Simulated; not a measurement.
# Am2O4, PBE +U: a self-consistent calculation at fixed positions

Program: an electronic-structure code (development build), plane waves with its own PAW datasets. The cell is a known structure type with other elements put in, at an estimated volume. It was generated, and needn't be a real material.

## Input

Lengths are in Å, energies in eV and positions fractional. Keys for the starting density, mixing and convergence are left out.

```yaml
crystal:
  lattice:
    - [2.70420925, 2.70420925, 0.0]
    - [-2.70420925, 2.70420925, 0.0]
    - [0.0, 0.0, 5.40841851]
  atoms:
    - { symbol: Am, position: [0.0, 0.0, 0.0], spin: 5.0 }
    - { symbol: Am, position: [0.5, 0.5, 0.5], spin: 5.0 }
    - { symbol: O, position: [0.5, 0.0, 0.25] }
    - { symbol: O, position: [0.0, 0.5, 0.75] }
    - { symbol: O, position: [0.5, 0.0, 0.75] }
    - { symbol: O, position: [0.0, 0.5, 0.25] }
kpoints:
  mp_grid: { grid: [5, 5, 4], shift: [0.5, 0.5, 0.0] }
magnetization:
  spin_polarized: true
scf:
  occupations: { method: fermi_dirac }
hamiltonian:
  pseudopotentials: { kind: paw }
  xc: pbe
  hubbard:
    projectors: all-electron-ortho-atomic
    sites: [{ species: Am, l: f, u_eff: 5.09 }]
basis:
  ecutwfc: 420
```

## Result

- Free energy: -33502.8922 eV per cell, -5583.8154 eV per atom (its zero depends on the PAW datasets)
- Energy extrapolated to zero smearing: -33502.8420 eV per cell
- Valence electrons: 58
- k-points at the start of the run: 18
- Spin: collinear
- Total spin moment of the cell: about 10.0 μB

Electrons near each atom are the smooth valence density's integral over a sphere (radii in Å: Am 1.40, O 0.95). The spheres may overlap, only waves up to 11 Å⁻¹ are summed, and the values aren't ionic charges. The spin moments are the program's own, from other spheres that don't overlap.

| Atom | Electrons | Spin moment, μB |
|---|---|---|
| Am 1 | 14.43 | 5.15 |
| Am 2 | 14.43 | 5.15 |
| O 3 | 5.68 | -0.35 |
| O 4 | 5.68 | -0.35 |
| O 5 | 5.68 | -0.35 |
| O 6 | 5.68 | -0.35 |

Long-wave Fourier components of the smooth valence density, as the integral over the cell of the density times exp(-iG·r), in electrons:

| h k l | d, Å | Re | Im |
|---|---|---|---|
| 0 1 1 | 3.123 | 18.0 | 0.00 |
| 0 1 -1 | 3.123 | 18.0 | 0.00 |
| 1 0 1 | 3.123 | 18.0 | 0.00 |
| 1 0 -1 | 3.123 | 18.0 | 0.00 |
| 0 0 2 | 2.704 | -1.65 | 0.00 |
| 1 1 0 | 2.704 | -1.64 | 0.00 |
| 1 -1 0 | 2.704 | -1.64 | 0.00 |
| 1 1 2 | 1.912 | 19.6 | 0.00 |
| 1 1 -2 | 1.912 | 19.6 | 0.00 |
| 1 -1 2 | 1.912 | 19.6 | 0.00 |
| 1 -1 -2 | 1.912 | 19.6 | 0.00 |
| 0 2 0 | 1.912 | 19.6 | 0.00 |
| 2 0 0 | 1.912 | 19.6 | 0.00 |
| 0 1 3 | 1.631 | 5.45 | 0.00 |

This state isn't known to be the ground state. An open f shell has many self-consistent states, and a run often ends in a higher one.
